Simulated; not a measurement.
# CeP, PBE: a self-consistent calculation at fixed positions

Program: an electronic-structure code (development build), plane waves with its own PAW datasets. The cell is a known structure type with other elements put in, then strained and with its atoms displaced. It was generated, and needn't be a real material.

## Input

Lengths are in Å, energies in eV and positions fractional. Keys for the starting density, mixing and convergence are left out.

```yaml
crystal:
  lattice:
    - [0.041316, 2.767621, 2.70267]
    - [2.830316, -0.026263, 2.770249]
    - [2.698535, 2.703417, 0.105519]
  atoms:
    - { symbol: Ce, position: [0.995535, 0.02429, 0.980956] }
    - { symbol: P, position: [0.460893, 0.50879, 0.501855] }
kpoints:
  mp_grid: { grid: [6, 6, 6], shift: [0.0, 0.5, 0.5] }
magnetization:
  spin_polarized: false
scf:
  occupations: { method: fermi_dirac }
  lower_state_search: "off"
hamiltonian:
  pseudopotentials: { kind: paw }
  xc: pbe
basis:
  ecutwfc: 420
```

## Result

- Free energy: -7333.7290 eV per cell, -3666.8645 eV per atom (its zero depends on the PAW datasets)
- Energy extrapolated to zero smearing: -7333.6807 eV per cell
- Valence electrons: 17
- k-points at the start of the run: 108
- Spin: not polarised

Electrons near each atom are the smooth valence density's integral over a sphere (radii in Å: Ce 1.40, P 1.39). The spheres may overlap, only waves up to 11 Å⁻¹ are summed, and the values aren't ionic charges.

| Atom | Electrons |
|---|---|
| Ce 1 | 9.57 |
| P 2 | 4.92 |

Long-wave Fourier components of the smooth valence density, as the integral over the cell of the density times exp(-iG·r), in electrons:

| h k l | d, Å | Re | Im |
|---|---|---|---|
| 0 1 0 | 3.232 | 2.93 | -0.67 |
| 1 1 1 | 3.193 | 2.98 | -0.42 |
| 1 0 0 | 3.126 | 2.92 | -0.37 |
| 0 0 1 | 3.030 | 2.71 | 0.58 |
| 1 0 1 | 2.747 | 5.26 | 0.92 |
| 0 1 1 | 2.738 | 5.30 | -0.23 |
| 1 1 0 | 2.679 | 4.94 | -0.16 |
| 1 2 1 | 1.980 | 1.64 | -0.17 |
| 1 -1 0 | 1.973 | 1.62 | 0.33 |
| 2 1 1 | 1.933 | 1.42 | 0.13 |
| 1 1 2 | 1.908 | 1.33 | 0.17 |
| 0 1 -1 | 1.903 | 1.26 | -0.30 |
| 1 0 -1 | 1.857 | 1.07 | -0.05 |
| 0 2 1 | 1.692 | 0.51 | -0.10 |

This state isn't known to be the ground state. Spin polarisation was switched off, and a magnetic state may lie much lower.
